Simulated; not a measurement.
# Cr2F6, r2SCAN +U: a self-consistent calculation at fixed positions

Program: an electronic-structure code (development build), plane waves with its own PAW datasets. The cell matches entry 2102657 of the Crystallography Open Database, at 1.046 times its volume per atom.

## Input

Lengths are in Å, energies in eV and positions fractional. Keys for the starting density, mixing and convergence are left out.

```yaml
crystal:
  lattice:
    - [2.36688684, 1.36652077, 4.46320999]
    - [-2.36688684, 1.36652077, 4.46320999]
    - [0.0, -2.73304153, 4.46320999]
  atoms:
    - { symbol: Cr, position: [0.0, 0.0, 0.0] }
    - { symbol: Cr, position: [0.5, 0.5, 0.5] }
    - { symbol: F, position: [0.908, 0.592, 0.25] }
    - { symbol: F, position: [0.25, 0.908, 0.592] }
    - { symbol: F, position: [0.592, 0.25, 0.908] }
    - { symbol: F, position: [0.092, 0.408, 0.75] }
    - { symbol: F, position: [0.75, 0.092, 0.408] }
    - { symbol: F, position: [0.408, 0.75, 0.092] }
kpoints:
  mp_grid: { grid: [5, 5, 5], shift: [0.0, 0.0, 0.0] }
magnetization:
  spin_polarized: true
scf:
  occupations: { method: gaussian, width: 0.0332 }
hamiltonian:
  pseudopotentials: { kind: paw }
  xc: r2scan
  hubbard:
    projectors: all-electron-ortho-atomic
    sites: [{ species: Cr, l: d, u_eff: 5.01 }]
basis:
  ecutwfc: 500
```

## Result

- Free energy: -11626.5597 eV per cell, -1453.3200 eV per atom (its zero depends on the PAW datasets)
- Energy extrapolated to zero smearing: -11626.5597 eV per cell
- Valence electrons: 70
- k-points at the start of the run: 63 (the crystal's symmetry wasn't imposed)
- Spin: collinear
- Total spin moment of the cell: about -6.0 μB

Electrons near each atom are the smooth valence density's integral over a sphere (radii in Å: Cr 1.40, F 0.96). The spheres may overlap, only waves up to 11 Å⁻¹ are summed, and the values aren't ionic charges. The spin moments are the program's own, from other spheres that don't overlap.

| Atom | Electrons | Spin moment, μB |
|---|---|---|
| Cr 1 | 14.06 | -2.46 |
| Cr 2 | 14.06 | -2.46 |
| F 3 | 6.81 | -0.01 |
| F 4 | 6.81 | -0.01 |
| F 5 | 6.81 | -0.01 |
| F 6 | 6.81 | -0.01 |
| F 7 | 6.81 | -0.01 |
| F 8 | 6.81 | -0.01 |

Long-wave Fourier components of the smooth valence density, as its integral over the cell times exp(-iG·r), in electrons:

| h k l | d, Å | Re | Im |
|---|---|---|---|
| 0 1 1 | 3.496 | 20.8 | 0.00 |
| 1 0 1 | 3.496 | 20.8 | 0.00 |
| 1 1 0 | 3.496 | 20.8 | 0.00 |
| 1 2 1 | 2.593 | 15.6 | 0.00 |
| 2 1 1 | 2.593 | 15.6 | 0.00 |
| 1 1 2 | 2.593 | 15.6 | 0.00 |
| 1 -1 0 | 2.367 | 1.41 | 0.00 |
| 0 1 -1 | 2.367 | 1.41 | 0.00 |
| 1 0 -1 | 2.367 | 1.41 | 0.00 |
| 2 2 2 | 2.232 | -12.1 | 0.00 |
| 0 2 1 | 2.091 | -21.8 | 0.00 |
| 2 0 1 | 2.091 | 21.8 | 0.00 |
| 1 2 0 | 2.091 | 21.8 | 0.00 |
| 2 1 0 | 2.091 | -21.8 | 0.00 |

This state isn't known to be the ground state.
